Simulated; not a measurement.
# Pb2Ti2O6, PBE +U: a self-consistent calculation at fixed positions

Program: an electronic-structure code (development build), plane waves with its own PAW datasets. The cell matches entry 2107530 of the Crystallography Open Database, at 0.984 times its volume per atom.

## Input

Lengths are in Å, energies in eV and positions fractional. Keys for the starting density, mixing and convergence are left out.

```yaml
crystal:
  lattice:
    - [7.88470624, 0.0, 0.0]
    - [0.0, 3.94235312, 0.0]
    - [0.0, 0.0, 3.94235312]
  atoms:
    - { symbol: Pb, position: [0.0, 0.0, 0.0] }
    - { symbol: Pb, position: [0.5, 0.0, 0.0] }
    - { symbol: Ti, position: [0.25, 0.5, 0.5] }
    - { symbol: Ti, position: [0.75, 0.5, 0.5] }
    - { symbol: O, position: [0.0, 0.5, 0.5] }
    - { symbol: O, position: [0.5, 0.5, 0.5] }
    - { symbol: O, position: [0.25, 0.0, 0.5] }
    - { symbol: O, position: [0.75, 0.0, 0.5] }
    - { symbol: O, position: [0.25, 0.5, 0.0] }
    - { symbol: O, position: [0.75, 0.5, 0.0] }
kpoints:
  mp_grid: { grid: [3, 5, 5], shift: [0.0, 0.5, 0.5] }
magnetization:
  spin_polarized: true
scf:
  occupations: { method: fermi_dirac }
hamiltonian:
  pseudopotentials: { kind: paw }
  xc: pbe
  hubbard:
    projectors: all-electron-ortho-atomic
    sites: [{ species: Ti, l: d, u_eff: 6.72 }]
basis:
  ecutwfc: 420
```

## Result

- Free energy: -32213.5609 eV per cell, -3221.3561 eV per atom (its zero depends on the PAW datasets)
- Energy extrapolated to zero smearing: -32213.5609 eV per cell
- Valence electrons: 88
- k-points at the start of the run: 12
- Spin: collinear, with every site's spin moment under 0.01 μB

Electrons near each atom are the smooth valence density's integral over a sphere (radii in Å: Pb 1.40, Ti 1.40, O 0.95). The spheres may overlap, only waves up to 11 Å⁻¹ are summed, and the values aren't ionic charges.

| Atom | Electrons |
|---|---|
| Pb 1 | 11.80 |
| Pb 2 | 11.80 |
| Ti 3 | 11.72 |
| Ti 4 | 11.72 |
| O 5 | 5.73 |
| O 6 | 5.73 |
| O 7 | 5.73 |
| O 8 | 5.73 |
| O 9 | 5.73 |
| O 10 | 5.73 |

Long-wave Fourier components of the smooth valence density, as its integral over the cell times exp(-iG·r), in electrons:

| h k l | d, Å | Re | Im |
|---|---|---|---|
| 0 0 1 | 3.942 | -8.49 | 0.00 |
| 0 1 0 | 3.942 | -8.49 | 0.00 |
| 2 0 0 | 3.942 | -8.49 | 0.00 |
| 0 1 1 | 2.788 | 18.4 | 0.00 |
| 0 1 -1 | 2.788 | 18.4 | 0.00 |
| 2 0 1 | 2.788 | 18.4 | 0.00 |
| 2 0 -1 | 2.788 | 18.4 | 0.00 |
| 2 1 0 | 2.788 | 18.4 | 0.00 |
| 2 -1 0 | 2.788 | 18.4 | 0.00 |
| 2 1 1 | 2.276 | 21.2 | 0.00 |
| 2 1 -1 | 2.276 | 21.2 | 0.00 |
| 2 -1 1 | 2.276 | 21.2 | 0.00 |
| 2 -1 -1 | 2.276 | 21.2 | 0.00 |
| 0 0 2 | 1.971 | 35.6 | 0.00 |

This state isn't known to be the ground state.
